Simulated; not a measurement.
# Se4Er2Rb2, PBE +U: a self-consistent calculation at fixed positions

Program: an electronic-structure code (development build), plane waves with its own PAW datasets. The cell is a known structure type with other elements put in, at an estimated volume. It was generated, and needn't be a real material.

## Input

Lengths are in Å, energies in eV and positions fractional. Keys for the starting density, mixing and convergence are left out.

```yaml
crystal:
  lattice:
    - [2.08777935, 3.61613745, 0.0]
    - [-2.08777935, 3.61613745, 0.0]
    - [-4.1755587, 2.41075164, 15.72528586]
  atoms:
    - { symbol: Se, position: [0.23239, 0.53522, 0.348585], spin: 0.0 }
    - { symbol: Se, position: [0.23239, 0.53522, 0.848585], spin: 0.0 }
    - { symbol: Se, position: [0.76761, 0.46478, 0.151415], spin: 0.0 }
    - { symbol: Se, position: [0.76761, 0.46478, 0.651415], spin: 0.0 }
    - { symbol: Er, position: [0.5, 0.0, 0.25], spin: 3.0 }
    - { symbol: Er, position: [0.5, 0.0, 0.75], spin: -3.0 }
    - { symbol: Rb, position: [0.0, 0.0, 0.0], spin: 0.0 }
    - { symbol: Rb, position: [0.0, 0.0, 0.5], spin: 0.0 }
kpoints:
  mp_grid: { grid: [5, 5, 2], shift: [0.0, 0.5, 0.5] }
magnetization:
  spin_polarized: true
scf:
  occupations: { method: fermi_dirac }
hamiltonian:
  pseudopotentials: { kind: paw }
  xc: pbe
  hubbard:
    projectors: all-electron-ortho-atomic
    sites: [{ species: Er, l: f, u_eff: 5.07 }]
basis:
  ecutwfc: 420
```

## Result

- Free energy: -52597.7183 eV per cell, -6574.7148 eV per atom (its zero depends on the PAW datasets)
- Energy extrapolated to zero smearing: -52597.7170 eV per cell
- Valence electrons: 126
- k-points at the start of the run: 15
- Spin: collinear
- Total spin moment of the cell: about 0.0 μB

Electrons near each atom are the smooth valence density's integral over a sphere (radii in Å: Se 1.40, Er 1.40, Rb 1.40). The spheres may overlap, only waves up to 11 Å⁻¹ are summed, and the values aren't ionic charges. The spin moments are the program's own, from other spheres that don't overlap.

| Atom | Electrons | Spin moment, μB |
|---|---|---|
| Se 1 | 15.13 | 0.00 |
| Se 2 | 15.13 | 0.00 |
| Se 3 | 15.13 | 0.00 |
| Se 4 | 15.13 | 0.00 |
| Er 5 | 19.73 | 2.97 |
| Er 6 | 19.73 | -2.97 |
| Rb 7 | 7.45 | 0.00 |
| Rb 8 | 7.45 | 0.00 |

Long-wave Fourier components of the smooth valence density, as its integral over the cell times exp(-iG·r), in electrons:

| h k l | d, Å | Re | Im |
|---|---|---|---|
| 0 0 2 | 7.863 | -44.7 | 0.00 |
| 0 0 4 | 3.931 | 4.02 | 0.00 |
| 0 1 2 | 3.574 | -16.1 | 0.00 |
| 1 1 0 | 3.574 | -16.1 | 0.00 |
| 1 0 0 | 3.574 | -16.1 | 0.00 |
| 1 1 2 | 3.457 | -5.60 | 0.00 |
| 1 0 -2 | 3.457 | -5.60 | 0.00 |
| 0 1 0 | 3.457 | -5.60 | 0.00 |
| 0 1 4 | 3.083 | 78.1 | 0.00 |
| 1 0 2 | 3.083 | 78.1 | 0.00 |
| 1 1 -2 | 3.083 | 78.1 | 0.00 |
| 1 1 4 | 2.870 | 2.32 | 0.00 |
| 1 0 -4 | 2.870 | 2.32 | 0.00 |
| 0 1 -2 | 2.870 | 2.33 | 0.00 |

This state isn't known to be the ground state. An open f shell has many self-consistent states, and a run often ends in a higher one.
